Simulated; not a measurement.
# F3La, a composed functional: a self-consistent calculation at fixed positions

Program: an electronic-structure code (development build), plane waves with its own PAW datasets. The cell matches entry 1532322 of the Crystallography Open Database, at 1.040 times its volume per atom.

## Input

Lengths are in Å, energies in eV and positions fractional. Keys for the starting density, mixing and convergence are left out.

```yaml
crystal:
  lattice:
    - [-1.90944498, 1.90944498, 3.331523]
    - [1.90944498, -1.90944498, 3.331523]
    - [1.90944498, 1.90944498, -3.331523]
  atoms:
    - { symbol: F, position: [0.25, 0.75, 0.5] }
    - { symbol: F, position: [0.75, 0.25, 0.5] }
    - { symbol: La, position: [0.0, 0.0, 0.0] }
    - { symbol: F, position: [0.5, 0.5, 0.0] }
kpoints:
  mp_grid: { grid: [5, 5, 7], shift: [0.5, 0.5, 0.5] }
magnetization:
  spin_polarized: false
scf:
  occupations: { method: fermi_dirac, width: 0.1362 }
  lower_state_search: "off"
hamiltonian:
  pseudopotentials: { kind: paw }
  xc: { exchange: { slater: 0.71, rpbe: 0.29 }, correlation: pbesol }
basis:
  ecutwfc: 420
```

## Result

- Free energy: -8482.5942 eV per cell, -2120.6485 eV per atom (its zero depends on the PAW datasets)
- Energy extrapolated to zero smearing: -8482.5942 eV per cell
- Valence electrons: 32
- k-points at the start of the run: 54
- Spin: not polarised

Electrons near each atom are the smooth valence density's integral over a sphere (radii in Å: F 0.96, La 1.40). The spheres may overlap, only waves up to 11 Å⁻¹ are summed, and the values aren't ionic charges.

| Atom | Electrons |
|---|---|
| F 1 | 6.70 |
| F 2 | 6.70 |
| La 3 | 8.06 |
| F 4 | 6.67 |

Long-wave Fourier components of the smooth valence density, as its integral over the cell times exp(-iG·r), in electrons:

| h k l | d, Å | Re | Im |
|---|---|---|---|
| 1 1 -1 | 3.332 | -1.08 | 0.00 |
| 1 0 -1 | 3.313 | -1.13 | 0.00 |
| 0 1 0 | 3.313 | -1.13 | 0.00 |
| 0 1 -1 | 3.313 | -1.13 | 0.00 |
| 1 0 0 | 3.313 | -1.13 | 0.00 |
| 0 0 1 | 2.700 | -1.81 | 0.00 |
| 1 -1 0 | 2.700 | -1.81 | 0.00 |
| 1 1 -2 | 2.098 | 14.3 | 0.00 |
| 2 0 -1 | 2.098 | 14.3 | 0.00 |
| 0 2 -1 | 2.098 | 14.3 | 0.00 |
| 1 1 0 | 2.098 | 14.3 | 0.00 |
| 1 2 -2 | 1.920 | -2.54 | 0.00 |
| 1 2 -1 | 1.920 | -2.54 | 0.00 |
| 2 1 -2 | 1.920 | -2.54 | 0.00 |

This state isn't known to be the ground state.
